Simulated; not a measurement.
# P2I4, PBEsol: a self-consistent calculation at fixed positions

Program: an electronic-structure code (development build), plane waves with its own PAW datasets. The cell is disordered. It was generated, and needn't be a real material.

## Input

Lengths are in Å, energies in eV and positions fractional. Keys for the starting density, mixing and convergence are left out.

```yaml
crystal:
  lattice:
    - [6.137127, 0.441423, 0.132747]
    - [0.967714, 5.578853, -1.065202]
    - [1.138451, 0.464547, 7.268003]
  atoms:
    - { symbol: P, position: [0.126952, 0.630094, 0.40973] }
    - { symbol: P, position: [0.006176, 0.298339, 0.095542] }
    - { symbol: I, position: [0.496222, 0.419787, 0.001297] }
    - { symbol: I, position: [0.687116, 0.404234, 0.526218] }
    - { symbol: I, position: [0.929137, 0.797537, 0.869942] }
    - { symbol: I, position: [0.514788, 0.934425, 0.304879] }
kpoints:
  mp_grid: { grid: [3, 3, 3], shift: [0.5, 0.5, 0.0] }
magnetization:
  spin_polarized: false
scf:
  occupations: { method: fermi_dirac }
  lower_state_search: "off"
hamiltonian:
  pseudopotentials: { kind: paw }
  xc: pbesol
basis:
  ecutwfc: 420
```

## Result

- Free energy: -31203.3809 eV per cell, -5200.5635 eV per atom (its zero depends on the PAW datasets)
- Energy extrapolated to zero smearing: -31203.2547 eV per cell
- Valence electrons: 78
- k-points at the start of the run: 14
- Spin: not polarised

Electrons near each atom are the smooth valence density's integral over a sphere (radii in Å: P 1.39, I 1.40). The spheres may overlap, only waves up to 11 Å⁻¹ are summed, and the values aren't ionic charges.

| Atom | Electrons |
|---|---|
| P 1 | 3.64 |
| P 2 | 3.64 |
| I 3 | 14.89 |
| I 4 | 14.89 |
| I 5 | 14.90 |
| I 6 | 14.92 |

Long-wave Fourier components of the smooth valence density, as its integral over the cell times exp(-iG·r), in electrons:

| h k l | d, Å | Re | Im |
|---|---|---|---|
| 0 0 1 | 7.176 | 5.38 | -5.35 |
| 1 0 0 | 5.853 | -15.2 | 17.8 |
| 0 1 0 | 5.545 | -10.4 | 3.65 |
| 1 0 1 | 5.085 | -1.18 | 10.8 |
| 0 1 -1 | 4.728 | 2.32 | 12.3 |
| 1 1 0 | 4.664 | 7.10 | 8.65 |
| 1 0 -1 | 4.133 | 10.7 | -23.7 |
| 0 1 1 | 4.112 | -4.56 | -4.49 |
| 1 1 1 | 3.995 | -9.04 | 30.1 |
| 1 1 -1 | 3.832 | 13.4 | 6.46 |
| 1 -1 0 | 3.593 | 2.72 | -17.4 |
| 0 0 2 | 3.588 | 14.6 | 14.9 |
| 1 -1 1 | 3.542 | 36.6 | 15.9 |
| 1 0 2 | 3.390 | -6.80 | 11.6 |

This state isn't known to be the ground state.
